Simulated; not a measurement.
# DySi2Pt2, PBE: a self-consistent calculation at fixed positions

Program: an electronic-structure code (development build), plane waves with its own PAW datasets. The cell is a known structure type with other elements put in, then strained and with its atoms displaced. It was generated, and needn't be a real material.

## Input

Lengths are in Å, energies in eV and positions fractional. Keys for the starting density, mixing and convergence are left out.

```yaml
crystal:
  lattice:
    - [0.001057, 4.188727, 0.003478]
    - [4.180499, 0.001057, -0.004246]
    - [2.095786, 2.09079, -4.965277]
  atoms:
    - { symbol: Dy, position: [0.004438, 0.006735, 0.00627] }
    - { symbol: Si, position: [0.375958, 0.392974, 0.266394] }
    - { symbol: Si, position: [0.585203, 0.610689, 0.740805] }
    - { symbol: Pt, position: [0.708595, 0.241481, 0.50993] }
    - { symbol: Pt, position: [0.256093, 0.744559, 0.490354] }
kpoints:
  mp_grid: { grid: [5, 5, 4], shift: [0.5, 0.0, 0.0] }
magnetization:
  spin_polarized: false
scf:
  occupations: { method: fermi_dirac }
  lower_state_search: "off"
hamiltonian:
  pseudopotentials: { kind: paw }
  xc: pbe
basis:
  ecutwfc: 420
```

## Result

- Free energy: -36923.6755 eV per cell, -7384.7351 eV per atom (its zero depends on the PAW datasets)
- Energy extrapolated to zero smearing: -36923.2689 eV per cell
- Valence electrons: 64
- k-points at the start of the run: 51
- Spin: not polarised

Electrons near each atom are the smooth valence density's integral over a sphere (radii in Å: Dy 1.40, Si 1.40, Pt 1.40). The spheres may overlap, only waves up to 11 Å⁻¹ are summed, and the values aren't ionic charges.

| Atom | Electrons |
|---|---|
| Dy 1 | 17.89 |
| Si 2 | 4.03 |
| Si 3 | 3.93 |
| Pt 4 | 17.36 |
| Pt 5 | 17.38 |

Long-wave Fourier components of the smooth valence density, as its integral over the cell times exp(-iG·r), in electrons:

| h k l | d, Å | Re | Im |
|---|---|---|---|
| 0 0 1 | 4.965 | -13.5 | -0.62 |
| 1 0 0 | 3.862 | 7.91 | -1.23 |
| 1 0 1 | 3.857 | 15.0 | -0.96 |
| 0 1 1 | 3.856 | 14.0 | -1.08 |
| 0 1 0 | 3.850 | 12.1 | -0.59 |
| 1 1 1 | 2.960 | -6.75 | -4.51 |
| 1 -1 0 | 2.958 | -6.67 | -0.96 |
| 1 0 -1 | 2.599 | 16.1 | 0.69 |
| 0 1 2 | 2.598 | 10.2 | -1.53 |
| 1 0 2 | 2.595 | 11.9 | -1.18 |
| 0 1 -1 | 2.592 | 10.9 | -0.09 |
| 1 -1 -1 | 2.544 | 28.8 | 1.78 |
| 1 1 2 | 2.543 | 28.5 | 1.11 |
| 1 1 0 | 2.542 | 29.0 | 2.04 |

This state isn't known to be the ground state.
